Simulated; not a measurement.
# LaS2Cs, PBE with spin-orbit coupling: a self-consistent calculation at fixed positions

Program: an electronic-structure code (development build), plane waves with its own PAW datasets. The cell is a known structure type with other elements put in, then strained and with its atoms displaced. It was generated, and needn't be a real material.

## Input

Lengths are in Å, energies in eV and positions fractional. Keys for the starting density, mixing and convergence are left out.

```yaml
crystal:
  lattice:
    - [4.427942, -0.049479, 0.149041]
    - [-2.256821, 3.853379, -0.039772]
    - [-1.963085, 1.372341, 7.522195]
  atoms:
    - { symbol: La, position: [0.524229, 0.494895, 0.480804] }
    - { symbol: S, position: [0.252763, 0.81183, 0.701313] }
    - { symbol: S, position: [0.804525, 0.309894, 0.296003] }
    - { symbol: Cs, position: [0.029958, 0.044971, 0.010214] }
kpoints:
  mp_grid: { grid: [5, 5, 3], shift: [0.0, 0.0, 0.5] }
magnetization:
  noncollinear: true
  spin_orbit: true
scf:
  occupations: { method: gaussian, width: 0.076 }
hamiltonian:
  pseudopotentials: { kind: paw_fr }
  xc: pbe
basis:
  ecutwfc: 420
```

## Result

- Free energy: -13741.6197 eV per cell, -3435.4049 eV per atom (its zero depends on the PAW datasets)
- Energy extrapolated to zero smearing: -13741.6197 eV per cell
- Valence electrons: 32
- k-points at the start of the run: 38
- Spin: spinor wavefunctions, with every site's spin moment under 0.01 μB

Electrons near each atom are the smooth valence density's integral over a sphere (radii in Å: La 1.40, S 1.32, Cs 1.40). The spheres may overlap, only waves up to 11 Å⁻¹ are summed, and the values aren't ionic charges.

| Atom | Electrons |
|---|---|
| La 1 | 8.17 |
| S 2 | 5.29 |
| S 3 | 5.42 |
| Cs 4 | 6.72 |

Long-wave Fourier components of the smooth valence density, as its integral over the cell times exp(-iG·r), in electrons:

| h k l | d, Å | Re | Im |
|---|---|---|---|
| 0 0 1 | 7.571 | -4.84 | -1.52 |
| 0 0 2 | 3.785 | 3.56 | 0.66 |
| 1 -1 -1 | 3.780 | 0.09 | 2.54 |
| 1 0 0 | 3.780 | 0.09 | -0.19 |
| 0 1 0 | 3.762 | -1.22 | -1.45 |
| 1 -1 0 | 3.718 | 2.48 | -2.10 |
| 0 1 1 | 3.649 | 2.76 | 1.94 |
| 1 0 -1 | 3.522 | 2.15 | -0.58 |
| 1 0 1 | 3.257 | 13.5 | -1.98 |
| 0 1 -1 | 3.145 | 12.7 | -3.28 |
| 1 -1 -2 | 3.124 | 12.2 | -0.02 |
| 1 -1 1 | 3.020 | 1.37 | 0.92 |
| 0 1 2 | 2.956 | 1.61 | -3.31 |
| 1 0 -2 | 2.816 | 1.26 | 0.82 |

This state isn't known to be the ground state.
